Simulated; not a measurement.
# SnRhMn, PBE: a self-consistent calculation at fixed positions

Program: an electronic-structure code (development build), plane waves with its own PAW datasets. The cell is a known structure type with other elements put in, then strained and with its atoms displaced. It was generated, and needn't be a real material.

## Input

Lengths are in Å, energies in eV and positions fractional. Keys for the starting density, mixing and convergence are left out.

```yaml
crystal:
  lattice:
    - [-0.003563, 3.121268, 3.158108]
    - [3.134723, -0.021708, 3.176253]
    - [3.138396, 3.143088, -0.025382]
  atoms:
    - { symbol: Sn, position: [0.010971, 0.982194, 0.969039] }
    - { symbol: Rh, position: [0.488491, 0.488675, 0.517258] }
    - { symbol: Mn, position: [0.257964, 0.178045, 0.264068] }
kpoints:
  mp_grid: { grid: [5, 5, 5], shift: [0.5, 0.5, 0.5] }
magnetization:
  spin_polarized: false
scf:
  occupations: { method: fermi_dirac }
  lower_state_search: "off"
hamiltonian:
  pseudopotentials: { kind: paw }
  xc: pbe
basis:
  ecutwfc: 420
```

## Result

- Free energy: -16324.4895 eV per cell, -5441.4965 eV per atom (its zero depends on the PAW datasets)
- Energy extrapolated to zero smearing: -16324.3890 eV per cell
- Valence electrons: 46
- k-points at the start of the run: 63
- Spin: not polarised

Electrons near each atom are the smooth valence density's integral over a sphere (radii in Å: Sn 1.40, Rh 1.40, Mn 1.40). The spheres may overlap, only waves up to 11 Å⁻¹ are summed, and the values aren't ionic charges.

| Atom | Electrons |
|---|---|
| Sn 1 | 12.24 |
| Rh 2 | 15.97 |
| Mn 3 | 14.44 |

Long-wave Fourier components of the smooth valence density, as its integral over the cell times exp(-iG·r), in electrons:

| h k l | d, Å | Re | Im |
|---|---|---|---|
| 0 0 1 | 3.661 | -4.00 | -8.32 |
| 0 1 0 | 3.655 | 2.19 | -10.2 |
| 1 0 0 | 3.627 | -3.40 | -13.0 |
| 1 1 1 | 3.622 | -6.65 | 12.7 |
| 1 1 0 | 3.180 | 9.67 | -2.28 |
| 1 0 1 | 3.143 | 8.85 | 2.15 |
| 0 1 1 | 3.138 | 9.11 | -1.71 |
| 0 1 -1 | 2.251 | 21.0 | 5.22 |
| 1 0 -1 | 2.236 | 21.7 | 0.16 |
| 1 2 1 | 2.231 | 19.4 | 8.64 |
| 1 1 2 | 2.221 | 21.1 | 3.75 |
| 1 -1 0 | 2.221 | 20.9 | -5.05 |
| 2 1 1 | 2.220 | 21.5 | 3.98 |
| 1 1 -1 | 1.921 | 2.21 | -8.55 |

This state isn't known to be the ground state.
